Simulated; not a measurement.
# SrCr, a composed functional: a self-consistent calculation at fixed positions

Program: an electronic-structure code (development build), plane waves with its own PAW datasets. The cell is a known structure type with other elements put in, at an estimated volume. It was generated, and needn't be a real material.

## Input

Lengths are in Å, energies in eV and positions fractional. Keys for the starting density, mixing and convergence are left out.

```yaml
crystal:
  lattice:
    - [3.814306, 0.0, 0.0]
    - [0.0, 3.814306, 0.0]
    - [0.0, 0.0, 3.814306]
  atoms:
    - { symbol: Sr, position: [0.5, 0.5, 0.5] }
    - { symbol: Cr, position: [0.0, 0.0, 0.0], spin: 3.0 }
kpoints:
  mp_grid: { grid: [3, 3, 3], shift: [0, 0, 0] }
magnetization:
  spin_polarized: true
scf:
  occupations: { method: fermi_dirac }
  lower_state_search: full
hamiltonian:
  pseudopotentials: { kind: paw }
  xc:
    exchange: pbe
    correlation: pbe
    exx: { coeff: 0.397, omega: 0.107 }
basis:
  ecutwfc: 420
```

## Result

The hybrid ran on the mesh above. Its free energy and density were then corrected to a 5×5×5 mesh, by adding the change that a PBE run showed between the two meshes.

- Free energy: -6923.7458 eV per cell, -3461.8729 eV per atom (its zero depends on the PAW datasets)
- Valence electrons: 24
- Spin: collinear
- Total spin moment of the cell: about 4.2 μB

Electrons near each atom are the smooth valence density's integral over a sphere (radii in Å: Sr 1.40, Cr 1.40). The spheres may overlap, only waves up to 11 Å⁻¹ are summed, and the values aren't ionic charges. The spin moments are the program's own, from other spheres that don't overlap.

| Atom | Electrons | Spin moment, μB |
|---|---|---|
| Sr 1 | 8.10 | -0.15 |
| Cr 2 | 12.95 | 4.22 |

Long-wave Fourier components of the smooth valence density, as its integral over the cell times exp(-iG·r), in electrons:

| h k l | d, Å | Re | Im |
|---|---|---|---|
| 0 0 1 | 3.814 | 4.91 | 0.00 |
| 0 1 0 | 3.814 | 4.91 | 0.00 |
| 1 0 0 | 3.814 | 4.91 | 0.00 |
| 0 1 1 | 2.697 | 12.8 | 0.00 |
| 0 1 -1 | 2.697 | 12.7 | 0.00 |
| 1 0 1 | 2.697 | 12.8 | 0.00 |
| 1 0 -1 | 2.697 | 12.7 | 0.00 |
| 1 1 0 | 2.697 | 12.7 | 0.00 |
| 1 -1 0 | 2.697 | 12.8 | 0.00 |
| 1 1 1 | 2.202 | 4.51 | 0.00 |
| 1 1 -1 | 2.202 | 4.47 | 0.00 |
| 1 -1 1 | 2.202 | 4.51 | 0.00 |
| 1 -1 -1 | 2.202 | 4.51 | 0.00 |
| 0 0 2 | 1.907 | 8.51 | 0.00 |

This state isn't known to be the ground state.
